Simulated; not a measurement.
# Al2, PBE: a self-consistent calculation at fixed positions

Program: an electronic-structure code (development build), plane waves with its own PAW datasets. The system is an isolated atom, molecule or cluster in a periodic box.

## Input

Lengths are in Å, energies in eV and positions fractional. Keys for the starting density, mixing and convergence are left out.

```yaml
crystal:
  lattice:
    - [8.154945, 0.0, 0.0]
    - [0.0, 8.129296, 0.0]
    - [0.0, 0.0, 6.673443]
  atoms:
    - { symbol: Al, position: [0.931168, 0.857242, 0.344512] }
    - { symbol: Al, position: [0.657078, 0.711625, 0.30061] }
kpoints:
  mp_grid: { grid: [1, 1, 1], shift: [0.0, 0.0, 0.0] }
magnetization:
  spin_polarized: false
scf:
  occupations: { method: fermi_dirac }
  lower_state_search: "off"
hamiltonian:
  pseudopotentials: { kind: paw }
  xc: pbe
basis:
  ecutwfc: 420
```

## Result

- Free energy: -1069.5514 eV per cell, -534.7757 eV per atom (its zero depends on the PAW datasets)
- Energy extrapolated to zero smearing: -1069.3659 eV per cell
- Valence electrons: 6
- k-points at the start of the run: 1
- Spin: not polarised

Electrons near each atom are the smooth valence density's integral over a sphere (radii in Å: Al 1.40). The spheres may overlap, only waves up to 11 Å⁻¹ are summed, and the values aren't ionic charges.

| Atom | Electrons |
|---|---|
| Al 1 | 1.69 |
| Al 2 | 1.69 |

Long-wave Fourier components of the smooth valence density, as its integral over the cell times exp(-iG·r), in electrons:

| h k l | d, Å | Re | Im |
|---|---|---|---|
| 1 0 0 | 8.155 | 0.81 | 2.84 |
| 0 1 0 | 8.129 | 0.90 | 4.08 |
| 0 0 1 | 6.673 | -1.85 | -3.78 |
| 1 1 0 | 5.757 | -0.79 | 0.42 |
| 1 -1 0 | 5.757 | 3.35 | -0.20 |
| 1 0 1 | 5.165 | 1.32 | -1.19 |
| 1 0 -1 | 5.165 | -2.46 | -0.44 |
| 0 1 1 | 5.158 | 2.17 | -1.72 |
| 0 1 -1 | 5.158 | -3.09 | -0.75 |
| 1 1 1 | 4.359 | 0.29 | 0.20 |
| 1 1 -1 | 4.359 | -0.04 | -1.03 |
| 1 -1 1 | 4.359 | -1.11 | -1.96 |
| 1 -1 -1 | 4.359 | -0.99 | 2.37 |
| 2 0 0 | 4.077 | 0.21 | -0.13 |

This state isn't known to be the ground state.
